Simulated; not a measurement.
# O8Mg2Na4Si2, a composed functional: a self-consistent calculation at fixed positions

Program: an electronic-structure code (development build), plane waves with its own PAW datasets. The cell is strained, with displaced atoms. It was generated, and needn't be a real material.

## Input

Lengths are in Å, energies in eV and positions fractional. Keys for the starting density, mixing and convergence are left out.

```yaml
crystal:
  lattice:
    - [7.090343, 0.099684, 0.047512]
    - [0.077928, 5.600722, 0.002011]
    - [0.038405, 0.001968, 5.247909]
  atoms:
    - { symbol: O, position: [0.711817, 0.610618, 0.442464] }
    - { symbol: O, position: [0.211712, 0.418132, 0.93462] }
    - { symbol: O, position: [0.288203, 0.732511, 0.310549] }
    - { symbol: O, position: [0.786742, 0.303341, 0.797174] }
    - { symbol: Mg, position: [0.996911, 0.178438, 0.00081] }
    - { symbol: Mg, position: [0.499273, 0.815726, 0.504426] }
    - { symbol: O, position: [0.935542, 0.23194, 0.396002] }
    - { symbol: O, position: [0.434044, 0.741118, 0.885275] }
    - { symbol: O, position: [0.559686, 0.152594, 0.425332] }
    - { symbol: O, position: [0.075947, 0.839541, 0.931911] }
    - { symbol: Na, position: [0.520845, 0.210413, 0.971164] }
    - { symbol: Na, position: [0.006386, 0.809956, 0.484622] }
    - { symbol: Na, position: [0.7574, 0.662778, 0.981901] }
    - { symbol: Na, position: [0.267735, 0.330814, 0.454384] }
    - { symbol: Si, position: [0.252979, 0.69902, 0.002568] }
    - { symbol: Si, position: [0.732029, 0.315895, 0.466355] }
kpoints:
  mp_grid: { grid: [3, 3, 4], shift: [0.0, 0.5, 0.5] }
magnetization:
  spin_polarized: false
scf:
  occupations: { method: fermi_dirac, width: 0.0631 }
  lower_state_search: "off"
hamiltonian:
  pseudopotentials: { kind: paw }
  xc: { exchange: r2scan, correlation: pbe }
basis:
  ecutwfc: 500
```

## Result

- Free energy: -15653.2172 eV per cell, -978.3261 eV per atom (its zero depends on the PAW datasets)
- Energy extrapolated to zero smearing: -15653.2172 eV per cell
- Valence electrons: 112
- k-points at the start of the run: 18
- Spin: not polarised

Electrons near each atom are the smooth valence density's integral over a sphere (radii in Å: O 0.95, Mg 1.40, Na 1.40, Si 1.40). The spheres may overlap, only waves up to 11 Å⁻¹ are summed, and the values aren't ionic charges.

| Atom | Electrons |
|---|---|
| O 1 | 5.88 |
| O 2 | 5.86 |
| O 3 | 5.92 |
| O 4 | 5.84 |
| Mg 5 | 9.49 |
| Mg 6 | 9.89 |
| O 7 | 5.92 |
| O 8 | 6.03 |
| O 9 | 5.94 |
| O 10 | 5.98 |
| Na 11 | 8.40 |
| Na 12 | 8.37 |
| Na 13 | 8.36 |
| Na 14 | 8.32 |
| Si 15 | 8.77 |
| Si 16 | 7.34 |

Long-wave Fourier components of the smooth valence density, as the integral over the cell of the density times exp(-iG·r), in electrons:

| h k l | d, Å | Re | Im |
|---|---|---|---|
| 1 0 0 | 7.088 | -1.08 | 0.26 |
| 0 1 0 | 5.599 | -3.12 | 1.09 |
| 0 0 1 | 5.247 | -0.36 | -0.43 |
| 1 1 0 | 4.455 | 6.24 | -5.75 |
| 1 -1 0 | 4.335 | -2.79 | 4.32 |
| 1 0 1 | 4.246 | 2.80 | -1.89 |
| 1 0 -1 | 4.189 | 11.2 | -0.52 |
| 0 1 1 | 3.830 | -2.06 | -7.21 |
| 0 1 -1 | 3.828 | -2.88 | -4.22 |
| 2 0 0 | 3.544 | 7.99 | -0.28 |
| 1 1 1 | 3.411 | 6.43 | 0.45 |
| 1 1 -1 | 3.381 | 3.71 | -2.21 |
| 1 -1 1 | 3.356 | 3.63 | -2.66 |
| 1 -1 -1 | 3.329 | 1.09 | -0.14 |

This state isn't known to be the ground state.
